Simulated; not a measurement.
# Ti10Sb10, r2SCAN: a self-consistent calculation at fixed positions

Program: an electronic-structure code (development build), plane waves with its own PAW datasets. The cell is a slab in vacuum. It was generated, and needn't be a real material.

## Input

Lengths are in Å, energies in eV and positions fractional. Keys for the starting density, mixing and convergence are left out.

```yaml
crystal:
  lattice:
    - [4.194018, 0.0, 0.0]
    - [0.074349, 6.227625, 0.0]
    - [0.0, 0.0, 33.82671676]
  atoms:
    - { symbol: Ti, position: [0.253835, 0.260437, 0.32190277] }
    - { symbol: Ti, position: [0.759045, 0.272955, 0.43009376] }
    - { symbol: Ti, position: [0.261385, 0.250489, 0.53629049] }
    - { symbol: Ti, position: [0.76155, 0.267857, 0.64265598] }
    - { symbol: Ti, position: [0.246063, 0.275416, 0.74871933] }
    - { symbol: Ti, position: [0.23106, 0.7434, 0.25128067] }
    - { symbol: Ti, position: [0.757107, 0.760634, 0.36050055] }
    - { symbol: Ti, position: [0.250854, 0.762094, 0.46212354] }
    - { symbol: Ti, position: [0.752942, 0.768612, 0.56919582] }
    - { symbol: Ti, position: [0.263773, 0.782348, 0.67557219] }
    - { symbol: Sb, position: [0.771349, 0.005392, 0.28760473] }
    - { symbol: Sb, position: [0.249991, 0.009603, 0.39111129] }
    - { symbol: Sb, position: [0.764403, 0.011061, 0.49952276] }
    - { symbol: Sb, position: [0.271421, 0.022917, 0.60668577] }
    - { symbol: Sb, position: [0.78296, 0.018688, 0.7155028] }
    - { symbol: Sb, position: [0.762471, 0.486227, 0.28560502] }
    - { symbol: Sb, position: [0.27031, 0.524475, 0.3943903] }
    - { symbol: Sb, position: [0.773445, 0.512446, 0.50221383] }
    - { symbol: Sb, position: [0.257898, 0.513586, 0.60455178] }
    - { symbol: Sb, position: [0.758813, 0.530472, 0.71347769] }
kpoints:
  mp_grid: { grid: [4, 3, 1], shift: [0.0, 0.5, 0.0] }
magnetization:
  spin_polarized: false
scf:
  occupations: { method: fermi_dirac }
  lower_state_search: "off"
hamiltonian:
  pseudopotentials: { kind: paw }
  xc: r2scan
efield:
  axis: 3
  dipole_correction: true
basis:
  ecutwfc: 500
```

## Result

- Free energy: -90034.3950 eV per cell, -4501.7198 eV per atom (its zero depends on the PAW datasets)
- Energy extrapolated to zero smearing: -90033.8495 eV per cell
- Valence electrons: 270
- k-points at the start of the run: 7
- Spin: not polarised

Electrons near each atom are the smooth valence density's integral over a sphere (radii in Å: Ti 1.40, Sb 1.40). The spheres may overlap, only waves up to 11 Å⁻¹ are summed, and the values aren't ionic charges.

| Atom | Electrons |
|---|---|
| Ti 1 | 10.70 |
| Ti 2 | 10.63 |
| Ti 3 | 10.72 |
| Ti 4 | 10.65 |
| Ti 5 | 10.55 |
| Ti 6 | 10.54 |
| Ti 7 | 10.71 |
| Ti 8 | 10.69 |
| Ti 9 | 10.70 |
| Ti 10 | 10.65 |
| Sb 11 | 13.24 |
| Sb 12 | 13.33 |
| Sb 13 | 13.33 |
| Sb 14 | 13.35 |
| Sb 15 | 13.24 |
| Sb 16 | 13.25 |
| Sb 17 | 13.36 |
| Sb 18 | 13.31 |
| Sb 19 | 13.31 |
| Sb 20 | 13.23 |

Long-wave Fourier components of the smooth valence density, as its integral over the cell times exp(-iG·r), in electrons:

| h k l | d, Å | Re | Im |
|---|---|---|---|
| 0 0 1 | 33.827 | -161 | -0.13 |
| 0 0 2 | 16.913 | -16.3 | 0.32 |
| 0 0 3 | 11.276 | 51.6 | 0.10 |
| 0 0 4 | 8.457 | 17.7 | -1.24 |
| 0 0 5 | 6.765 | -29.9 | 1.89 |
| 0 1 0 | 6.228 | -0.40 | -0.06 |
| 0 1 1 | 6.125 | 12.3 | -0.08 |
| 0 1 -1 | 6.125 | -13.5 | -1.17 |
| 0 1 2 | 5.844 | 2.15 | 0.62 |
| 0 1 -2 | 5.844 | -0.43 | 2.31 |
| 0 0 6 | 5.638 | -22.0 | -1.52 |
| 0 1 3 | 5.451 | -7.89 | -0.09 |
| 0 1 -3 | 5.451 | 11.1 | -1.12 |
| 0 1 4 | 5.015 | -11.5 | -1.79 |

This state isn't known to be the ground state.
